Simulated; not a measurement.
# CH4, PBE: a self-consistent calculation at fixed positions

Program: an electronic-structure code (development build), plane waves with its own PAW datasets. The system is an isolated atom, molecule or cluster in a periodic box.

## Input

Lengths are in Å, energies in eV and positions fractional. Keys for the starting density, mixing and convergence are left out.

```yaml
crystal:
  lattice:
    - [12.296245, 0.0, 0.0]
    - [0.0, 12.213253, 0.0]
    - [0.0, 0.0, 12.54394]
  atoms:
    - { symbol: C, position: [0.527378244, 0.477388479, 0.493162207] }
    - { symbol: H, position: [0.563496141, 0.439470018, 0.427884595] }
    - { symbol: H, position: [0.52712573, 0.560529982, 0.484308038] }
    - { symbol: H, position: [0.436503859, 0.442641279, 0.498365077] }
    - { symbol: H, position: [0.562496904, 0.464862413, 0.572115405] }
kpoints:
  mp_grid: { grid: [1, 1, 1], shift: [0.0, 0.0, 0.0] }
magnetization:
  spin_polarized: false
scf:
  occupations: { method: fermi_dirac }
  lower_state_search: "off"
hamiltonian:
  pseudopotentials: { kind: paw }
  xc: pbe
basis:
  ecutwfc: 420
```

## Result

- Free energy: -315.3547 eV per cell, -63.0709 eV per atom (its zero depends on the PAW datasets)
- Energy extrapolated to zero smearing: -315.3547 eV per cell
- Valence electrons: 8
- k-points at the start of the run: 1
- Spin: not polarised

Electrons near each atom are the smooth valence density's integral over a sphere (radii in Å: C 1.06, H 0.66). The spheres may overlap, only waves up to 11 Å⁻¹ are summed, and the values aren't ionic charges.

| Atom | Electrons |
|---|---|
| C 1 | 4.62 |
| H 2 | 0.93 |
| H 3 | 0.96 |
| H 4 | 0.76 |
| H 5 | 0.87 |

Long-wave Fourier components of the smooth valence density, as its integral over the cell times exp(-iG·r), in electrons:

| h k l | d, Å | Re | Im |
|---|---|---|---|
| 0 0 1 | 12.544 | -7.58 | -0.27 |
| 1 0 0 | 12.296 | -7.47 | 1.19 |
| 0 1 0 | 12.213 | -7.51 | -1.11 |
| 1 0 1 | 8.781 | 7.13 | -0.84 |
| 1 0 -1 | 8.781 | 7.06 | -1.36 |
| 0 1 1 | 8.751 | 7.07 | 1.27 |
| 0 1 -1 | 8.751 | 7.17 | 0.79 |
| 1 1 0 | 8.665 | 7.14 | -0.12 |
| 1 -1 0 | 8.665 | 6.89 | -2.14 |
| 1 1 1 | 7.130 | -6.76 | -0.14 |
| 1 1 -1 | 7.130 | -6.78 | 0.35 |
| 1 -1 1 | 7.130 | -6.63 | 1.76 |
| 1 -1 -1 | 7.130 | -6.48 | 2.19 |
| 0 0 2 | 6.272 | 6.48 | 0.50 |

This state isn't known to be the ground state.
